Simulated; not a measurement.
# CsGeF6, r2SCAN: a self-consistent calculation at fixed positions

Program: an electronic-structure code (development build), plane waves with its own PAW datasets. The cell is a known structure type with other elements put in, at an estimated volume. It was generated, and needn't be a real material.

## Input

Lengths are in Å, energies in eV and positions fractional. Keys for the starting density, mixing and convergence are left out.

```yaml
crystal:
  lattice:
    - [3.912682, 2.25899, 2.726274]
    - [-3.912682, 2.25899, 2.726274]
    - [0.0, -4.517979, 2.726274]
  atoms:
    - { symbol: Cs, position: [0.5, 0.5, 0.5] }
    - { symbol: Ge, position: [0.0, 0.0, 0.0] }
    - { symbol: F, position: [0.1993, 0.2839, 0.9179] }
    - { symbol: F, position: [0.9179, 0.1993, 0.2839] }
    - { symbol: F, position: [0.2839, 0.9179, 0.1993] }
    - { symbol: F, position: [0.8007, 0.7161, 0.0821] }
    - { symbol: F, position: [0.0821, 0.8007, 0.7161] }
    - { symbol: F, position: [0.7161, 0.0821, 0.8007] }
kpoints:
  mp_grid: { grid: [4, 4, 4], shift: [0.5, 0.5, 0.5] }
magnetization:
  spin_polarized: false
scf:
  occupations: { method: fermi_dirac }
  lower_state_search: "off"
hamiltonian:
  pseudopotentials: { kind: paw }
  xc: r2scan
basis:
  ecutwfc: 500
```

## Result

- Free energy: -14849.2316 eV per cell, -1856.1540 eV per atom (its zero depends on the PAW datasets)
- Energy extrapolated to zero smearing: -14849.0957 eV per cell
- Valence electrons: 65
- k-points at the start of the run: 12
- Spin: not polarised

Electrons near each atom are the smooth valence density's integral over a sphere (radii in Å: Cs 1.40, Ge 1.40, F 0.96). The spheres may overlap, only waves up to 11 Å⁻¹ are summed, and the values aren't ionic charges.

| Atom | Electrons |
|---|---|
| Cs 1 | 6.67 |
| Ge 2 | 14.43 |
| F 3 | 6.66 |
| F 4 | 6.66 |
| F 5 | 6.66 |
| F 6 | 6.66 |
| F 7 | 6.66 |
| F 8 | 6.66 |

Long-wave Fourier components of the smooth valence density, as its integral over the cell times exp(-iG·r), in electrons:

| h k l | d, Å | Re | Im |
|---|---|---|---|
| 0 0 1 | 5.218 | 18.3 | 0.00 |
| 0 1 0 | 5.218 | 18.3 | 0.00 |
| 1 0 0 | 5.218 | 18.3 | 0.00 |
| 0 1 -1 | 3.913 | 15.1 | 0.00 |
| 1 0 -1 | 3.913 | 15.1 | 0.00 |
| 1 -1 0 | 3.913 | 15.1 | 0.00 |
| 1 0 1 | 3.501 | 14.5 | 0.00 |
| 0 1 1 | 3.501 | 14.5 | 0.00 |
| 1 1 0 | 3.501 | 14.5 | 0.00 |
| 1 1 -1 | 3.131 | 12.8 | 0.00 |
| 1 -1 1 | 3.131 | 12.8 | 0.00 |
| 1 -1 -1 | 3.131 | 12.8 | 0.00 |
| 1 1 1 | 2.726 | -18.6 | 0.00 |
| 0 0 2 | 2.609 | -1.20 | 0.00 |

This state isn't known to be the ground state.
